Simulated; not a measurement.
# O6Cr2, a composed functional: a self-consistent calculation at fixed positions

Program: an electronic-structure code (development build), plane waves with its own PAW datasets. The cell is strained, with displaced atoms. It was generated, and needn't be a real material.

## Input

Lengths are in Å, energies in eV and positions fractional. Keys for the starting density, mixing and convergence are left out.

```yaml
crystal:
  lattice:
    - [2.38504235, 4.24458703, -0.00031666]
    - [2.3933094, -4.24921375, 0.00486637]
    - [-0.00545604, 0.00347858, -5.71584477]
  atoms:
    - { symbol: O, position: [0.14334677, 0.4575626, 0.75422892] }
    - { symbol: O, position: [0.45708725, 0.14624178, 0.24716419] }
    - { symbol: Cr, position: [0.88867767, 0.101212, 0.74809679] }
    - { symbol: Cr, position: [0.10793445, 0.90061645, 0.24477523] }
    - { symbol: O, position: [0.88221064, 0.87244659, 0.99276682] }
    - { symbol: O, position: [0.88902555, 0.88149558, 0.49658165] }
    - { symbol: O, position: [0.66012036, 0.20916646, 0.75935749] }
    - { symbol: O, position: [0.20364186, 0.65316251, 0.24875197] }
kpoints:
  mp_grid: { grid: [3, 3, 2], shift: [0, 0, 0] }
magnetization:
  spin_polarized: false
scf:
  occupations: { method: fermi_dirac, width: 0.0132 }
hamiltonian:
  pseudopotentials: { kind: paw }
  xc:
    exchange: pbe
    correlation: pbe
    exx: [{ coeff: 0.207, omega: 0.436 }, { coeff: 0.105 }]
basis:
  ecutwfc: 420
```

## Result

The hybrid ran on the mesh above. Its free energy and density were then corrected to a 4×4×3 mesh, by adding the change that a PBE run showed between the two meshes.

- Free energy: -10150.1563 eV per cell, -1268.7695 eV per atom (its zero depends on the PAW datasets)
- Valence electrons: 64
- k-points at the start of the run: 10
- Spin: not polarised

Electrons near each atom are the smooth valence density's integral over a sphere (radii in Å: O 0.95, Cr 1.40). The spheres may overlap, only waves up to 11 Å⁻¹ are summed, and the values aren't ionic charges.

| Atom | Electrons |
|---|---|
| O 1 | 5.78 |
| O 2 | 5.86 |
| Cr 3 | 17.28 |
| Cr 4 | 17.34 |
| O 5 | 5.75 |
| O 6 | 5.75 |
| O 7 | 5.92 |
| O 8 | 5.82 |

Long-wave Fourier components of the smooth valence density, as its integral over the cell times exp(-iG·r), in electrons:

| h k l | d, Å | Re | Im |
|---|---|---|---|
| 0 0 1 | 5.716 | 0.86 | 0.12 |
| 1 -1 0 | 4.247 | 2.07 | -0.48 |
| 0 1 0 | 4.168 | 21.3 | 0.99 |
| 1 0 0 | 4.161 | 21.4 | 1.01 |
| 1 -1 1 | 3.411 | -25.2 | -0.79 |
| 1 -1 -1 | 3.407 | 24.5 | -0.24 |
| 0 1 -1 | 3.371 | -17.4 | 3.66 |
| 1 0 -1 | 3.366 | 18.4 | -3.65 |
| 0 1 1 | 3.364 | 17.3 | -3.43 |
| 1 0 1 | 3.362 | -18.6 | 3.56 |
| 0 0 2 | 2.858 | -26.1 | 0.31 |
| 1 -2 0 | 2.438 | 4.72 | -14.0 |
| 2 -1 0 | 2.434 | 4.26 | 12.7 |
| 1 1 0 | 2.389 | 14.9 | 17.4 |

This state isn't known to be the ground state.
